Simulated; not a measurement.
# S3F12Zn3, a composed functional: a self-consistent calculation at fixed positions

Program: an electronic-structure code (development build), plane waves with its own PAW datasets. The cell is a slab in vacuum. It was generated, and needn't be a real material.

## Input

Lengths are in Å, energies in eV and positions fractional. Keys for the starting density, mixing and convergence are left out.

```yaml
crystal:
  lattice:
    - [5.486205, 0.0, 0.0]
    - [2.464088, -4.703468, 0.0]
    - [0.0, 0.0, 28.82198532]
  atoms:
    - { symbol: S, position: [0.245933, 0.251968, 0.38708901] }
    - { symbol: S, position: [0.581573, 0.582688, 0.54096344] }
    - { symbol: S, position: [0.928386, 0.875311, 0.70508624] }
    - { symbol: F, position: [0.116503, 0.076625, 0.36517219] }
    - { symbol: F, position: [0.438988, 0.413742, 0.52527747] }
    - { symbol: F, position: [0.752002, 0.683295, 0.6790192] }
    - { symbol: F, position: [0.931189, 0.916847, 0.29491376] }
    - { symbol: F, position: [0.271969, 0.250229, 0.44211821] }
    - { symbol: F, position: [0.596971, 0.551636, 0.59295896] }
    - { symbol: F, position: [0.105022, 0.613588, 0.36482982] }
    - { symbol: F, position: [0.406207, 0.89206, 0.52638229] }
    - { symbol: F, position: [0.724545, 0.223924, 0.67510944] }
    - { symbol: F, position: [0.588777, 0.084714, 0.37326371] }
    - { symbol: F, position: [0.923991, 0.433982, 0.52255097] }
    - { symbol: F, position: [0.268381, 0.723984, 0.67961083] }
    - { symbol: Zn, position: [0.950213, 0.927619, 0.34622088] }
    - { symbol: Zn, position: [0.262968, 0.235959, 0.50617439] }
    - { symbol: Zn, position: [0.611196, 0.544806, 0.66195129] }
kpoints:
  mp_grid: { grid: [4, 4, 1], shift: [0.0, 0.5, 0.0] }
magnetization:
  spin_polarized: false
scf:
  occupations: { method: fermi_dirac, width: 0.1238 }
  lower_state_search: "off"
hamiltonian:
  pseudopotentials: { kind: paw }
  xc: { exchange: r2scan, correlation: pbe }
efield:
  axis: 3
  dipole_correction: true
basis:
  ecutwfc: 500
```

## Result

- Free energy: -22366.4218 eV per cell, -1242.5790 eV per atom (its zero depends on the PAW datasets)
- Energy extrapolated to zero smearing: -22366.1693 eV per cell
- Valence electrons: 138
- k-points at the start of the run: 8
- Spin: not polarised

Electrons near each atom are the smooth valence density's integral over a sphere (radii in Å: S 1.32, F 0.96, Zn 1.40). The spheres may overlap, only waves up to 11 Å⁻¹ are summed, and the values aren't ionic charges.

| Atom | Electrons |
|---|---|
| S 1 | 7.59 |
| S 2 | 9.13 |
| S 3 | 5.54 |
| F 4 | 7.14 |
| F 5 | 7.06 |
| F 6 | 7.25 |
| F 7 | 7.02 |
| F 8 | 6.93 |
| F 9 | 6.97 |
| F 10 | 7.01 |
| F 11 | 7.05 |
| F 12 | 6.98 |
| F 13 | 6.85 |
| F 14 | 6.94 |
| F 15 | 6.84 |
| Zn 16 | 16.29 |
| Zn 17 | 13.48 |
| Zn 18 | 16.14 |

Long-wave Fourier components of the smooth valence density, as its integral over the cell times exp(-iG·r), in electrons:

| h k l | d, Å | Re | Im |
|---|---|---|---|
| 0 0 1 | 28.822 | -94.9 | 5.39 |
| 0 0 2 | 14.411 | 10.1 | -0.78 |
| 0 0 3 | 9.607 | 35.5 | -7.09 |
| 0 0 4 | 7.205 | -12.9 | 1.73 |
| 0 0 5 | 5.764 | -34.6 | 21.1 |
| 1 0 0 | 4.860 | -1.09 | -1.81 |
| 0 0 6 | 4.804 | 52.5 | -44.4 |
| 1 0 1 | 4.792 | -9.39 | -15.3 |
| 1 0 -1 | 4.792 | 26.2 | 36.3 |
| 0 1 0 | 4.704 | -3.33 | -0.93 |
| 0 1 1 | 4.642 | -2.83 | -19.2 |
| 0 1 -1 | 4.642 | 18.9 | 40.3 |
| 1 1 0 | 4.616 | 5.75 | 0.18 |
| 1 0 2 | 4.605 | 2.88 | 5.07 |

This state isn't known to be the ground state.
